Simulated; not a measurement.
# Cu4CaBaO8, r2SCAN: a self-consistent calculation at fixed positions

Program: an electronic-structure code (development build), plane waves with its own PAW datasets. The cell is a known structure type with other elements put in, then strained and with its atoms displaced. It was generated, and needn't be a real material.

## Input

Lengths are in Å, energies in eV and positions fractional. Keys for the starting density, mixing and convergence are left out.

```yaml
crystal:
  lattice:
    - [-0.090006, 0.086994, 4.976438]
    - [3.855739, -4.419678, 2.338642]
    - [3.954909, 4.427891, -2.48258]
  atoms:
    - { symbol: Cu, position: [0.611598, 0.125842, 0.445578] }
    - { symbol: Cu, position: [0.275505, 0.860924, 0.524387] }
    - { symbol: Cu, position: [0.663394, 0.545194, 0.872873] }
    - { symbol: Cu, position: [0.308325, 0.459671, 0.133534] }
    - { symbol: Ca, position: [0.939378, 0.541135, 0.507076] }
    - { symbol: Ba, position: [0.999225, 0.983194, 0.973068] }
    - { symbol: O, position: [0.270599, 0.135718, 0.456529] }
    - { symbol: O, position: [0.974833, 0.873308, 0.576366] }
    - { symbol: O, position: [0.254509, 0.562736, 0.872806] }
    - { symbol: O, position: [0.920437, 0.42033, 0.081604] }
    - { symbol: O, position: [0.40414, 0.644811, 0.334578] }
    - { symbol: O, position: [0.758071, 0.328565, 0.665259] }
    - { symbol: O, position: [0.543772, 0.192331, 0.162817] }
    - { symbol: O, position: [0.598312, 0.830759, 0.842397] }
kpoints:
  mp_grid: { grid: [4, 3, 3], shift: [0.5, 0.5, 0.0] }
magnetization:
  spin_polarized: false
scf:
  occupations: { method: fermi_dirac }
  lower_state_search: "off"
hamiltonian:
  pseudopotentials: { kind: paw }
  xc: r2scan
basis:
  ecutwfc: 500
```

## Result

- Free energy: -38850.7402 eV per cell, -2775.0529 eV per atom (its zero depends on the PAW datasets)
- Energy extrapolated to zero smearing: -38850.5462 eV per cell
- Valence electrons: 144
- k-points at the start of the run: 18
- Spin: not polarised

Electrons near each atom are the smooth valence density's integral over a sphere (radii in Å: Cu 1.40, Ca 1.40, Ba 1.40, O 0.95). The spheres may overlap, only waves up to 11 Å⁻¹ are summed, and the values aren't ionic charges.

| Atom | Electrons |
|---|---|
| Cu 1 | 20.02 |
| Cu 2 | 20.42 |
| Cu 3 | 20.75 |
| Cu 4 | 21.00 |
| Ca 5 | 8.67 |
| Ba 6 | 7.50 |
| O 7 | 5.71 |
| O 8 | 5.89 |
| O 9 | 5.68 |
| O 10 | 5.82 |
| O 11 | 5.99 |
| O 12 | 5.74 |
| O 13 | 5.70 |
| O 14 | 5.69 |

Long-wave Fourier components of the smooth valence density, as its integral over the cell times exp(-iG·r), in electrons:

| h k l | d, Å | Re | Im |
|---|---|---|---|
| 0 0 1 | 5.886 | -12.1 | 0.32 |
| 0 1 0 | 5.869 | -14.7 | 2.69 |
| 0 1 -1 | 4.465 | -20.4 | -1.98 |
| 1 0 0 | 4.410 | -21.3 | -4.60 |
| 1 1 -1 | 4.281 | -29.0 | -5.42 |
| 1 0 -1 | 4.265 | 21.0 | -1.28 |
| 1 1 0 | 4.126 | 15.9 | 4.42 |
| 0 1 1 | 3.903 | -56.1 | -2.67 |
| 1 -1 0 | 3.129 | -14.4 | -9.10 |
| 1 0 1 | 3.078 | -18.5 | 13.3 |
| 1 1 -2 | 3.041 | -17.1 | 0.67 |
| 1 2 -1 | 2.985 | -12.5 | -5.55 |
| 1 -1 -1 | 2.969 | 23.5 | 14.8 |
| 0 0 2 | 2.943 | 31.8 | 4.84 |

This state isn't known to be the ground state.
